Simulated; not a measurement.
# Li2PbSiS4, PBE: a self-consistent calculation at fixed positions

Program: an electronic-structure code (development build), plane waves with its own PAW datasets. The cell is strained, with displaced atoms. It was generated, and needn't be a real material.

## Input

Lengths are in Å, energies in eV and positions fractional. Keys for the starting density, mixing and convergence are left out.

```yaml
crystal:
  lattice:
    - [-3.104099, 3.032451, 3.815648]
    - [3.197372, -2.998403, 3.865135]
    - [3.236787, 3.131091, -3.787198]
  atoms:
    - { symbol: Li, position: [0.732878, 0.23977, 0.503796] }
    - { symbol: Li, position: [0.263006, 0.768783, 0.509381] }
    - { symbol: Pb, position: [0.523355, 0.536666, 0.053727] }
    - { symbol: Si, position: [0.981576, 0.974512, 0.999573] }
    - { symbol: S, position: [0.344419, 0.337414, 0.379746] }
    - { symbol: S, position: [0.62376, 0.99413, 0.970904] }
    - { symbol: S, position: [0.935368, 0.945265, 0.580062] }
    - { symbol: S, position: [0.016029, 0.651402, 0.949234] }
kpoints:
  mp_grid: { grid: [4, 4, 4], shift: [0.0, 0.5, 0.5] }
magnetization:
  spin_polarized: false
scf:
  occupations: { method: fermi_dirac }
  lower_state_search: "off"
hamiltonian:
  pseudopotentials: { kind: paw }
  xc: pbe
basis:
  ecutwfc: 420
```

## Result

- Free energy: -16565.8076 eV per cell, -2070.7259 eV per atom (its zero depends on the PAW datasets)
- Energy extrapolated to zero smearing: -16565.8076 eV per cell
- Valence electrons: 48
- k-points at the start of the run: 32
- Spin: not polarised

Electrons near each atom are the smooth valence density's integral over a sphere (radii in Å: Li 1.40, Pb 1.40, Si 1.40, S 1.32). The spheres may overlap, only waves up to 11 Å⁻¹ are summed, and the values aren't ionic charges.

| Atom | Electrons |
|---|---|
| Li 1 | 3.10 |
| Li 2 | 2.96 |
| Pb 3 | 11.87 |
| Si 4 | 4.53 |
| S 5 | 5.41 |
| S 6 | 5.57 |
| S 7 | 5.44 |
| S 8 | 5.72 |

Long-wave Fourier components of the smooth valence density, as its integral over the cell times exp(-iG·r), in electrons:

| h k l | d, Å | Re | Im |
|---|---|---|---|
| 0 1 0 | 4.988 | -3.78 | 4.30 |
| 1 0 -1 | 4.872 | -4.57 | -2.42 |
| 1 0 0 | 4.824 | -5.70 | 2.55 |
| 0 1 -1 | 4.785 | -4.06 | 0.68 |
| 0 0 1 | 4.544 | 8.63 | -1.90 |
| 1 -1 0 | 4.357 | 10.3 | 0.53 |
| 1 1 -1 | 3.839 | 1.32 | -0.44 |
| 1 -1 -1 | 3.214 | 3.51 | 4.96 |
| 1 -1 1 | 3.080 | 4.25 | -3.54 |
| 1 1 0 | 2.967 | 9.00 | 5.95 |
| 1 1 -2 | 2.900 | 12.4 | 11.1 |
| 0 2 -1 | 2.896 | 10.9 | -7.57 |
| 2 0 -1 | 2.866 | 11.8 | -7.57 |
| 0 1 1 | 2.736 | -7.75 | 8.29 |

This state isn't known to be the ground state.
